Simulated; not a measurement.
# FeRe2S4, a composed functional: a self-consistent calculation at fixed positions

Program: an electronic-structure code (development build), plane waves with its own PAW datasets. The cell is a known structure type with other elements put in, then strained and with its atoms displaced. It was generated, and needn't be a real material.

## Input

Lengths are in Å, energies in eV and positions fractional. Keys for the starting density, mixing and convergence are left out.

```yaml
crystal:
  lattice:
    - [3.623018, -0.001461, 0.074666]
    - [-1.812774, 3.136893, -0.057855]
    - [0.246352, -0.078184, 11.771238]
  atoms:
    - { symbol: Fe, position: [0.011248, 0.033338, 0.494523] }
    - { symbol: Re, position: [0.32167, 0.688601, 0.209411] }
    - { symbol: Re, position: [0.686347, 0.361444, 0.799005] }
    - { symbol: S, position: [0.326943, 0.662859, 0.861953] }
    - { symbol: S, position: [0.690607, 0.327539, 0.128362] }
    - { symbol: S, position: [0.304763, 0.65403, 0.395553] }
    - { symbol: S, position: [0.666063, 0.330021, 0.611681] }
kpoints:
  mp_grid: { grid: [6, 6, 2], shift: [0.0, 0.5, 0.0] }
magnetization:
  spin_polarized: false
scf:
  occupations: { method: fermi_dirac }
  lower_state_search: "off"
hamiltonian:
  pseudopotentials: { kind: paw }
  xc: { exchange: r2scan, correlation: pbesol }
basis:
  ecutwfc: 500
```

## Result

- Free energy: -29910.8716 eV per cell, -4272.9817 eV per atom (its zero depends on the PAW datasets)
- Energy extrapolated to zero smearing: -29910.7825 eV per cell
- Valence electrons: 70
- k-points at the start of the run: 36
- Spin: not polarised

Electrons near each atom are the smooth valence density's integral over a sphere (radii in Å: Fe 1.40, Re 1.40, S 1.32). The spheres may overlap, only waves up to 11 Å⁻¹ are summed, and the values aren't ionic charges.

| Atom | Electrons |
|---|---|
| Fe 1 | 15.60 |
| Re 2 | 13.95 |
| Re 3 | 14.15 |
| S 4 | 6.00 |
| S 5 | 5.77 |
| S 6 | 5.67 |
| S 7 | 5.56 |

Long-wave Fourier components of the smooth valence density, as its integral over the cell times exp(-iG·r), in electrons:

| h k l | d, Å | Re | Im |
|---|---|---|---|
| 0 0 1 | 11.763 | -8.88 | -0.31 |
| 0 0 2 | 5.881 | -5.77 | 1.95 |
| 0 0 3 | 3.921 | -30.8 | -0.89 |
| 1 -1 0 | 3.136 | -4.42 | 0.48 |
| 0 1 0 | 3.136 | -3.07 | -1.28 |
| 1 0 0 | 3.135 | -0.09 | -0.78 |
| 1 -1 1 | 3.063 | -1.00 | -0.48 |
| 1 0 1 | 3.052 | -27.2 | 1.13 |
| 0 1 -1 | 3.040 | -26.1 | 4.85 |
| 0 1 1 | 3.020 | -0.40 | -0.23 |
| 1 0 -1 | 3.007 | 0.89 | 2.20 |
| 1 -1 -1 | 2.999 | -26.1 | -3.80 |
| 0 0 4 | 2.941 | 8.47 | 0.68 |
| 1 -1 2 | 2.818 | 17.1 | 3.54 |

This state isn't known to be the ground state.
